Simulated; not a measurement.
# Lu2Rh4, PBE: a self-consistent calculation at fixed positions

Program: an electronic-structure code (development build), plane waves with its own PAW datasets. The cell matches entry 1523661 of the Crystallography Open Database, at 0.998 times its volume per atom.

## Input

Lengths are in Å, energies in eV and positions fractional. Keys for the starting density, mixing and convergence are left out.

```yaml
crystal:
  lattice:
    - [0.0, 3.675428, 3.675428]
    - [3.675428, 0.0, 3.675428]
    - [3.675428, 3.675428, 0.0]
  atoms:
    - { symbol: Lu, position: [0.0, 0.0, 0.0] }
    - { symbol: Lu, position: [0.25, 0.25, 0.25] }
    - { symbol: Rh, position: [0.625, 0.625, 0.625] }
    - { symbol: Rh, position: [0.125, 0.625, 0.625] }
    - { symbol: Rh, position: [0.625, 0.625, 0.125] }
    - { symbol: Rh, position: [0.625, 0.125, 0.625] }
kpoints:
  mp_grid: { grid: [4, 4, 4], shift: [0.0, 0.0, 0.0] }
magnetization:
  spin_polarized: false
scf:
  occupations: { method: fermi_dirac }
  lower_state_search: "off"
hamiltonian:
  pseudopotentials: { kind: paw }
  xc: pbe
basis:
  ecutwfc: 420
```

## Result

- Free energy: -55080.5860 eV per cell, -9180.0977 eV per atom (its zero depends on the PAW datasets)
- Energy extrapolated to zero smearing: -55080.5112 eV per cell
- Valence electrons: 118
- k-points at the start of the run: 8
- Spin: not polarised

Electrons near each atom are the smooth valence density's integral over a sphere (radii in Å: Lu 1.40, Rh 1.40). The spheres may overlap, only waves up to 11 Å⁻¹ are summed, and the values aren't ionic charges.

| Atom | Electrons |
|---|---|
| Lu 1 | 22.99 |
| Lu 2 | 22.99 |
| Rh 3 | 16.53 |
| Rh 4 | 16.53 |
| Rh 5 | 16.53 |
| Rh 6 | 16.53 |

Long-wave Fourier components of the smooth valence density, as the integral over the cell of the density times exp(-iG·r), in electrons:

| h k l | d, Å | Re | Im |
|---|---|---|---|
| 0 0 1 | 4.244 | 1.34 | -1.34 |
| 0 1 0 | 4.244 | 1.34 | -1.34 |
| 1 0 0 | 4.244 | 1.34 | -1.34 |
| 1 1 1 | 4.244 | 1.34 | 1.34 |
| 0 1 -1 | 2.599 | 31.2 | 0.00 |
| 1 0 -1 | 2.599 | 31.2 | 0.00 |
| 1 1 2 | 2.599 | 31.2 | 0.00 |
| 1 2 1 | 2.599 | 31.2 | 0.00 |
| 1 -1 0 | 2.599 | 31.2 | 0.00 |
| 2 1 1 | 2.599 | 31.2 | 0.00 |
| 0 1 2 | 2.216 | 24.8 | 24.8 |
| 0 2 1 | 2.216 | 24.8 | 24.8 |
| 1 0 2 | 2.216 | 24.8 | 24.8 |
| 1 1 -1 | 2.216 | 24.8 | -24.8 |

This state isn't known to be the ground state.
